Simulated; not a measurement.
# O6W2, PBE0: a self-consistent calculation at fixed positions

Program: an electronic-structure code (development build), plane waves with its own PAW datasets. The cell is strained, with displaced atoms. It was generated, and needn't be a real material.

## Input

Lengths are in Å, energies in eV and positions fractional. Keys for the starting density, mixing and convergence are left out.

```yaml
crystal:
  lattice:
    - [5.70566691, -0.00673574, 0.00503138]
    - [-0.00673574, 5.71329033, -0.00791427]
    - [0.00339016, -0.00533266, 3.88027618]
  atoms:
    - { symbol: O, position: [0.25205651, 0.2460606, 0.46773809] }
    - { symbol: O, position: [0.75451694, 0.75587371, 0.52703321] }
    - { symbol: W, position: [0.24553167, 0.25550327, 0.93249281] }
    - { symbol: W, position: [0.75518121, 0.75003344, 0.06663069] }
    - { symbol: O, position: [0.99942232, 0.00027236, 0.00431036] }
    - { symbol: O, position: [0.5005977, 0.01622767, 0.00250943] }
    - { symbol: O, position: [0.48144779, 0.49332547, 0.00402978] }
    - { symbol: O, position: [0.00043163, 0.50854418, 0.01219551] }
kpoints:
  mp_grid: { grid: [2, 2, 3], shift: [0, 0, 0] }
magnetization:
  spin_polarized: false
scf:
  occupations: { method: gaussian, width: 0.186 }
hamiltonian:
  pseudopotentials: { kind: paw }
  xc: pbe0
basis:
  ecutwfc: 420
```

## Result

The hybrid ran on the mesh above. Its free energy and density were then corrected to a 3×3×5 mesh, by adding the change that a PBE run showed between the two meshes.

- Free energy: -24169.4628 eV per cell, -3021.1829 eV per atom (its zero depends on the PAW datasets)
- Valence electrons: 64
- k-points at the start of the run: 8
- Spin: not polarised

Electrons near each atom are the smooth valence density's integral over a sphere (radii in Å: O 0.95, W 1.40). The spheres may overlap, only waves up to 11 Å⁻¹ are summed, and the values aren't ionic charges.

| Atom | Electrons |
|---|---|
| O 1 | 5.80 |
| O 2 | 5.80 |
| W 3 | 12.80 |
| W 4 | 12.61 |
| O 5 | 5.68 |
| O 6 | 5.65 |
| O 7 | 5.68 |
| O 8 | 5.70 |

Long-wave Fourier components of the smooth valence density, as its integral over the cell times exp(-iG·r), in electrons:

| h k l | d, Å | Re | Im |
|---|---|---|---|
| 0 1 0 | 5.713 | -0.01 | -0.55 |
| 1 0 0 | 5.706 | 0.75 | -0.67 |
| 1 -1 0 | 4.042 | 28.2 | -0.28 |
| 1 1 0 | 4.032 | -28.2 | 2.36 |
| 0 0 1 | 3.880 | 26.3 | -0.86 |
| 0 1 -1 | 3.214 | -4.98 | -0.60 |
| 1 0 1 | 3.211 | 4.80 | -0.82 |
| 1 0 -1 | 3.206 | -4.08 | -0.23 |
| 0 1 1 | 3.206 | 3.95 | -0.26 |
| 0 2 0 | 2.857 | -4.58 | -0.41 |
| 2 0 0 | 2.853 | -4.56 | 1.48 |
| 1 -1 1 | 2.804 | 3.03 | 0.03 |
| 1 1 -1 | 2.797 | -3.38 | 1.14 |
| 1 1 1 | 2.795 | -3.26 | 1.71 |

This state isn't known to be the ground state.
